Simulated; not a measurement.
# CdNi2Cl2, PBE: a self-consistent calculation at fixed positions

Program: an electronic-structure code (development build), plane waves with its own PAW datasets. The cell is a known structure type with other elements put in, then strained and with its atoms displaced. It was generated, and needn't be a real material.

## Input

Lengths are in Å, energies in eV and positions fractional. Keys for the starting density, mixing and convergence are left out.

```yaml
crystal:
  lattice:
    - [4.135581, 4.209384, -0.1197]
    - [4.088257, -4.162692, 0.06849]
    - [0.024792, 0.089893, -4.136415]
  atoms:
    - { symbol: Cd, position: [0.021766, 0.003707, 0.022108] }
    - { symbol: Ni, position: [0.257221, 0.743027, 0.013056] }
    - { symbol: Ni, position: [0.763684, 0.255526, 0.028224] }
    - { symbol: Cl, position: [0.223236, 0.221266, 0.505628] }
    - { symbol: Cl, position: [0.781031, 0.812722, 0.505837] }
kpoints:
  mp_grid: { grid: [3, 3, 4], shift: [0.5, 0.5, 0.0] }
magnetization:
  spin_polarized: true
  magnetic_field: 377.52
scf:
  occupations: { method: fermi_dirac }
hamiltonian:
  pseudopotentials: { kind: paw }
  xc: pbe
basis:
  ecutwfc: 420
```

## Result

- Free energy: -22086.3899 eV per cell, -4417.2780 eV per atom (its zero depends on the PAW datasets)
- Energy extrapolated to zero smearing: -22086.2394 eV per cell
- Valence electrons: 70
- k-points at the start of the run: 19
- Spin: collinear
- Total spin moment of the cell: about 2.5 μB

Electrons near each atom are the smooth valence density's integral over a sphere (radii in Å: Cd 1.40, Ni 1.38, Cl 1.28). The spheres may overlap, only waves up to 11 Å⁻¹ are summed, and the values aren't ionic charges. The spin moments are the program's own, from other spheres that don't overlap.

| Atom | Electrons | Spin moment, μB |
|---|---|---|
| Cd 1 | 19.26 | -0.01 |
| Ni 2 | 17.33 | 0.97 |
| Ni 3 | 17.20 | 0.88 |
| Cl 4 | 6.12 | 0.05 |
| Cl 5 | 6.11 | 0.05 |

Long-wave Fourier components of the smooth valence density, as its integral over the cell times exp(-iG·r), in electrons:

| h k l | d, Å | Re | Im |
|---|---|---|---|
| 1 0 0 | 5.897 | 20.4 | -2.52 |
| 0 1 0 | 5.832 | 19.8 | -0.74 |
| 1 -1 0 | 4.183 | -4.82 | 1.24 |
| 0 0 1 | 4.133 | 36.1 | -5.78 |
| 1 1 0 | 4.112 | 37.4 | -3.34 |
| 1 0 1 | 3.449 | 14.6 | -4.30 |
| 0 1 -1 | 3.408 | 12.5 | 1.88 |
| 0 1 1 | 3.337 | 9.58 | -1.69 |
| 1 0 -1 | 3.323 | 12.2 | -0.05 |
| 1 -1 1 | 3.007 | -20.5 | 1.61 |
| 2 0 0 | 2.948 | -20.2 | 0.09 |
| 1 1 1 | 2.932 | 45.0 | -9.93 |
| 0 2 0 | 2.916 | -19.0 | 0.35 |
| 1 1 -1 | 2.898 | 45.9 | 1.04 |

This state isn't known to be the ground state.
